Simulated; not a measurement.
# Cs4Se4Mn2, PBE with spin-orbit coupling: a self-consistent calculation at fixed positions

Program: an electronic-structure code (development build), plane waves with its own PAW datasets. The cell is a known structure type with other elements put in, then strained and with its atoms displaced. It was generated, and needn't be a real material.

## Input

Lengths are in Å, energies in eV and positions fractional. Keys for the starting density, mixing and convergence are left out.

```yaml
crystal:
  lattice:
    - [0.055554, 0.040206, 6.819927]
    - [7.584544, 0.029208, 0.062128]
    - [3.79173, 7.101034, -3.336972]
  atoms:
    - { symbol: Cs, position: [0.143166, 0.183682, 0.308345] }
    - { symbol: Cs, position: [0.864036, 0.795133, 0.714618] }
    - { symbol: Cs, position: [0.391279, 0.4873, 0.700234] }
    - { symbol: Cs, position: [0.618704, 0.556572, 0.24231] }
    - { symbol: Se, position: [0.88444, 0.328851, 0.801744] }
    - { symbol: Se, position: [0.072406, 0.744905, 0.181949] }
    - { symbol: Se, position: [0.573778, 0.09887, 0.201013] }
    - { symbol: Se, position: [0.399413, 0.923583, 0.761288] }
    - { symbol: Mn, position: [0.212358, 0.99499, 0.989741] }
    - { symbol: Mn, position: [0.759317, 0.963139, 0.970949] }
kpoints:
  mp_grid: { grid: [3, 3, 3], shift: [0.0, 0.0, 0.5] }
magnetization:
  noncollinear: true
  spin_orbit: true
scf:
  occupations: { method: fermi_dirac, width: 0.0639 }
hamiltonian:
  pseudopotentials: { kind: paw_fr }
  xc: pbe
basis:
  ecutwfc: 420
```

## Result

- Free energy: -52377.9532 eV per cell, -5237.7953 eV per atom (its zero depends on the PAW datasets)
- Energy extrapolated to zero smearing: -52377.8454 eV per cell
- Valence electrons: 130
- k-points at the start of the run: 14
- Spin: spinor wavefunctions, with every site's spin moment under 0.01 μB

Electrons near each atom are the smooth valence density's integral over a sphere (radii in Å: Cs 1.40, Se 1.40, Mn 1.40). The spheres may overlap, only waves up to 11 Å⁻¹ are summed, and the values aren't ionic charges.

| Atom | Electrons |
|---|---|
| Cs 1 | 6.70 |
| Cs 2 | 6.72 |
| Cs 3 | 6.71 |
| Cs 4 | 6.69 |
| Se 5 | 14.93 |
| Se 6 | 15.18 |
| Se 7 | 14.87 |
| Se 8 | 14.97 |
| Mn 9 | 14.02 |
| Mn 10 | 14.27 |

Long-wave Fourier components of the smooth valence density, as its integral over the cell times exp(-iG·r), in electrons:

| h k l | d, Å | Re | Im |
|---|---|---|---|
| 0 0 1 | 7.106 | 38.2 | 4.68 |
| 0 1 1 | 6.712 | 30.0 | 2.26 |
| 0 1 0 | 6.670 | 36.2 | 5.65 |
| 1 0 0 | 6.176 | 1.55 | 1.79 |
| 1 0 -1 | 6.120 | 9.99 | 4.26 |
| 1 1 0 | 5.112 | -1.62 | -2.23 |
| 1 -1 -1 | 5.030 | 8.56 | 1.26 |
| 1 1 1 | 4.177 | 30.8 | 1.63 |
| 1 1 -1 | 4.123 | -25.8 | 4.43 |
| 1 -1 0 | 4.113 | -20.3 | -11.1 |
| 1 -1 -2 | 4.098 | 42.4 | 4.27 |
| 0 1 2 | 4.032 | 28.6 | 3.38 |
| 0 1 -1 | 4.004 | 23.0 | 5.47 |
| 1 0 1 | 3.912 | 3.95 | 3.12 |

A later search on this cell and these settings reached a state 498 meV per atom lower, so the state above isn't the ground state.
